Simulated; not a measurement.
# ReZnSr2O6, r2SCAN +U: a self-consistent calculation at fixed positions

Program: an electronic-structure code (development build), plane waves with its own PAW datasets. The cell is a known structure type with other elements put in, at an estimated volume. It was generated, and needn't be a real material.

## Input

Lengths are in Å, energies in eV and positions fractional. Keys for the starting density, mixing and convergence are left out.

```yaml
crystal:
  lattice:
    - [0.0, 4.06319998, 4.06319998]
    - [4.06319998, 0.0, 4.06319998]
    - [4.06319998, 4.06319998, 0.0]
  atoms:
    - { symbol: Re, position: [0.0, 0.0, 0.0], spin: 1.0 }
    - { symbol: Zn, position: [0.5, 0.5, 0.5] }
    - { symbol: Sr, position: [0.25, 0.25, 0.25] }
    - { symbol: Sr, position: [0.75, 0.75, 0.75] }
    - { symbol: O, position: [0.760878127, 0.239121873, 0.239121873] }
    - { symbol: O, position: [0.239121873, 0.760878127, 0.760878127] }
    - { symbol: O, position: [0.239121873, 0.760878127, 0.239121873] }
    - { symbol: O, position: [0.760878127, 0.239121873, 0.760878127] }
    - { symbol: O, position: [0.239121873, 0.239121873, 0.760878127] }
    - { symbol: O, position: [0.760878127, 0.760878127, 0.239121873] }
kpoints:
  mp_grid: { grid: [4, 4, 4], shift: [0.0, 0.0, 0.0] }
magnetization:
  spin_polarized: true
scf:
  occupations: { method: fermi_dirac, width: 0.0654 }
hamiltonian:
  pseudopotentials: { kind: paw }
  xc: r2scan
  hubbard:
    projectors: all-electron-ortho-atomic
    sites: [{ species: Re, l: d, u_eff: 1.84 }]
basis:
  ecutwfc: 500
```

## Result

- Free energy: -24734.1422 eV per cell, -2473.4142 eV per atom (its zero depends on the PAW datasets)
- Energy extrapolated to zero smearing: -24734.1400 eV per cell
- Valence electrons: 83
- k-points at the start of the run: 36 (the crystal's symmetry wasn't imposed)
- Spin: collinear
- Total spin moment of the cell: about 1.0 μB

Electrons near each atom are the smooth valence density's integral over a sphere (radii in Å: Re 1.40, Zn 1.40, Sr 1.40, O 0.95). The spheres may overlap, only waves up to 11 Å⁻¹ are summed, and the values aren't ionic charges. The spin moments are the program's own, from other spheres that don't overlap.

| Atom | Electrons | Spin moment, μB |
|---|---|---|
| Re 1 | 14.42 | 0.49 |
| Zn 2 | 11.38 | 0.00 |
| Sr 3 | 7.97 | 0.00 |
| Sr 4 | 7.97 | 0.00 |
| O 5 | 5.74 | 0.02 |
| O 6 | 5.74 | 0.02 |
| O 7 | 5.74 | 0.02 |
| O 8 | 5.74 | 0.02 |
| O 9 | 5.74 | 0.02 |
| O 10 | 5.74 | 0.02 |

Eigenvalues of the Hubbard occupation matrices (spin up; spin down):

- Re 1 5d: 0.43 0.43 0.46 0.46 0.95; 0.33 0.38 0.38 0.42 0.42

Long-wave Fourier components of the smooth valence density, as its integral over the cell times exp(-iG·r), in electrons:

| h k l | d, Å | Re | Im |
|---|---|---|---|
| 0 0 1 | 4.692 | 3.31 | 0.00 |
| 0 1 0 | 4.692 | 3.29 | 0.00 |
| 1 0 0 | 4.692 | 3.31 | 0.00 |
| 1 1 1 | 4.692 | 3.31 | 0.00 |
| 0 1 1 | 4.063 | 18.0 | 0.00 |
| 1 0 1 | 4.063 | 18.0 | 0.00 |
| 1 1 0 | 4.063 | 18.0 | 0.00 |
| 1 2 1 | 2.873 | 15.8 | 0.00 |
| 2 1 1 | 2.873 | 16.0 | 0.00 |
| 0 1 -1 | 2.873 | 15.8 | 0.00 |
| 1 0 -1 | 2.873 | 16.0 | 0.00 |
| 1 1 2 | 2.873 | 16.0 | 0.00 |
| 1 -1 0 | 2.873 | 15.8 | 0.00 |
| 0 1 2 | 2.450 | -1.71 | 0.00 |

This state isn't known to be the ground state.
